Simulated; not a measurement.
# Ti2Hf2O8, r2SCAN: a self-consistent calculation at fixed positions

Program: an electronic-structure code (development build), plane waves with its own PAW datasets. The cell is a known structure type with other elements put in, at an estimated volume. It was generated, and needn't be a real material.

## Input

Lengths are in Å, energies in eV and positions fractional. Keys for the starting density, mixing and convergence are left out.

```yaml
crystal:
  lattice:
    - [0.0, 4.785776, 0.0]
    - [4.785776, 0.0, 0.0]
    - [2.392888, 2.392888, -5.166217]
  atoms:
    - { symbol: Ti, position: [0.0, 0.0, 0.0] }
    - { symbol: Ti, position: [0.75, 0.25, 0.5] }
    - { symbol: Hf, position: [0.5, 0.5, 0.0] }
    - { symbol: Hf, position: [0.25, 0.75, 0.5] }
    - { symbol: O, position: [0.257, 0.3509, 0.8338] }
    - { symbol: O, position: [0.1009, 0.1592, 0.3338] }
    - { symbol: O, position: [0.9092, 0.8153, 0.8338] }
    - { symbol: O, position: [0.5653, 0.507, 0.3338] }
    - { symbol: O, position: [0.493, 0.8991, 0.6662] }
    - { symbol: O, position: [0.6491, 0.0908, 0.1662] }
    - { symbol: O, position: [0.8408, 0.4347, 0.6662] }
    - { symbol: O, position: [0.1847, 0.743, 0.1662] }
kpoints:
  mp_grid: { grid: [4, 4, 4], shift: [0.0, 0.0, 0.0] }
magnetization:
  spin_polarized: false
scf:
  occupations: { method: fermi_dirac, width: 0.0305 }
  lower_state_search: "off"
hamiltonian:
  pseudopotentials: { kind: paw }
  xc: r2scan
basis:
  ecutwfc: 500
```

## Result

- Free energy: -41044.1379 eV per cell, -3420.3448 eV per atom (its zero depends on the PAW datasets)
- Energy extrapolated to zero smearing: -41044.1379 eV per cell
- Valence electrons: 124
- k-points at the start of the run: 14
- Spin: not polarised

Electrons near each atom are the smooth valence density's integral over a sphere (radii in Å: Ti 1.40, Hf 1.40, O 0.95). The spheres may overlap, only waves up to 11 Å⁻¹ are summed, and the values aren't ionic charges.

| Atom | Electrons |
|---|---|
| Ti 1 | 13.25 |
| Ti 2 | 13.25 |
| Hf 3 | 24.30 |
| Hf 4 | 24.30 |
| O 5 | 5.92 |
| O 6 | 5.92 |
| O 7 | 5.92 |
| O 8 | 5.92 |
| O 9 | 5.92 |
| O 10 | 5.92 |
| O 11 | 5.92 |
| O 12 | 5.92 |

Long-wave Fourier components of the smooth valence density, as the integral over the cell of the density times exp(-iG·r), in electrons:

| h k l | d, Å | Re | Im |
|---|---|---|---|
| 0 1 0 | 4.343 | -11.6 | 11.6 |
| 0 1 1 | 4.343 | -11.6 | -11.6 |
| 1 0 0 | 4.343 | -11.6 | -11.6 |
| 1 0 1 | 4.343 | -11.6 | 11.6 |
| 1 1 0 | 2.831 | 46.2 | 0.00 |
| 1 1 2 | 2.831 | 46.2 | 0.00 |
| 1 -1 1 | 2.831 | 46.2 | 0.00 |
| 1 -1 -1 | 2.831 | 46.2 | 0.00 |
| 0 1 2 | 2.796 | -4.71 | 4.71 |
| 0 1 -1 | 2.796 | -4.71 | -4.71 |
| 1 0 2 | 2.796 | -4.71 | -4.71 |
| 1 0 -1 | 2.796 | -4.71 | 4.71 |
| 0 0 2 | 2.583 | 27.9 | 0.00 |
| 0 2 1 | 2.393 | 17.4 | 0.00 |

This state isn't known to be the ground state.
